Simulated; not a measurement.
# Sr5Se5, r2SCAN: a self-consistent calculation at fixed positions

Program: an electronic-structure code (development build), plane waves with its own PAW datasets. The cell is a slab in vacuum. It was generated, and needn't be a real material.

## Input

Lengths are in Å, energies in eV and positions fractional. Keys for the starting density, mixing and convergence are left out.

```yaml
crystal:
  lattice:
    - [4.456762, 0.0, 0.0]
    - [-2.44388, -3.865538, 0.0]
    - [0.0, 0.0, 33.0457554]
  atoms:
    - { symbol: Sr, position: [0.132253, 0.884084, 0.25721912] }
    - { symbol: Sr, position: [0.457076, 0.561798, 0.35198515] }
    - { symbol: Sr, position: [0.669339, 0.247102, 0.46025627] }
    - { symbol: Sr, position: [0.102498, 0.886682, 0.57182032] }
    - { symbol: Sr, position: [0.369952, 0.66482, 0.69471369] }
    - { symbol: Se, position: [0.794277, 0.274522, 0.30890316] }
    - { symbol: Se, position: [0.919088, 0.923365, 0.4185058] }
    - { symbol: Se, position: [0.346028, 0.520527, 0.53018884] }
    - { symbol: Se, position: [0.678192, 0.200852, 0.63065495] }
    - { symbol: Se, position: [0.914623, 0.863984, 0.74278088] }
kpoints:
  mp_grid: { grid: [5, 5, 1], shift: [0.5, 0.0, 0.0] }
magnetization:
  spin_polarized: false
scf:
  occupations: { method: gaussian, width: 0.2845 }
  lower_state_search: "off"
hamiltonian:
  pseudopotentials: { kind: paw }
  xc: r2scan
efield:
  axis: 3
  dipole_correction: true
  amplitude: -0.288
basis:
  ecutwfc: 500
```

## Result

- Free energy: -45182.5620 eV per cell, -4518.2562 eV per atom (its zero depends on the PAW datasets)
- Energy extrapolated to zero smearing: -45182.3984 eV per cell
- Valence electrons: 130
- k-points at the start of the run: 13
- Spin: not polarised

Electrons near each atom are the smooth valence density's integral over a sphere (radii in Å: Sr 1.40, Se 1.40). The spheres may overlap, only waves up to 11 Å⁻¹ are summed, and the values aren't ionic charges.

| Atom | Electrons |
|---|---|
| Sr 1 | 7.99 |
| Sr 2 | 8.08 |
| Sr 3 | 8.06 |
| Sr 4 | 8.08 |
| Sr 5 | 8.09 |
| Se 6 | 15.23 |
| Se 7 | 15.22 |
| Se 8 | 15.14 |
| Se 9 | 15.04 |
| Se 10 | 14.91 |

Long-wave Fourier components of the smooth valence density, as its integral over the cell times exp(-iG·r), in electrons:

| h k l | d, Å | Re | Im |
|---|---|---|---|
| 0 0 1 | 33.046 | -75.2 | 1.37 |
| 0 0 2 | 16.523 | -10.9 | 2.10 |
| 0 0 3 | 11.015 | 23.6 | -1.85 |
| 0 0 4 | 8.261 | 10.8 | -6.23 |
| 0 0 5 | 6.609 | -12.0 | 7.66 |
| 0 0 6 | 5.508 | -14.3 | 4.50 |
| 0 0 7 | 4.721 | 16.7 | -8.97 |
| 0 0 8 | 4.131 | -0.69 | -10.9 |
| 1 -1 0 | 3.953 | 4.55 | 2.44 |
| 1 -1 1 | 3.925 | -4.25 | -0.73 |
| 1 -1 -1 | 3.925 | -0.89 | -12.2 |
| 0 1 0 | 3.865 | 9.21 | 1.68 |
| 1 -1 2 | 3.845 | 4.50 | 21.5 |
| 1 -1 -2 | 3.845 | 8.13 | -5.79 |

This state isn't known to be the ground state.
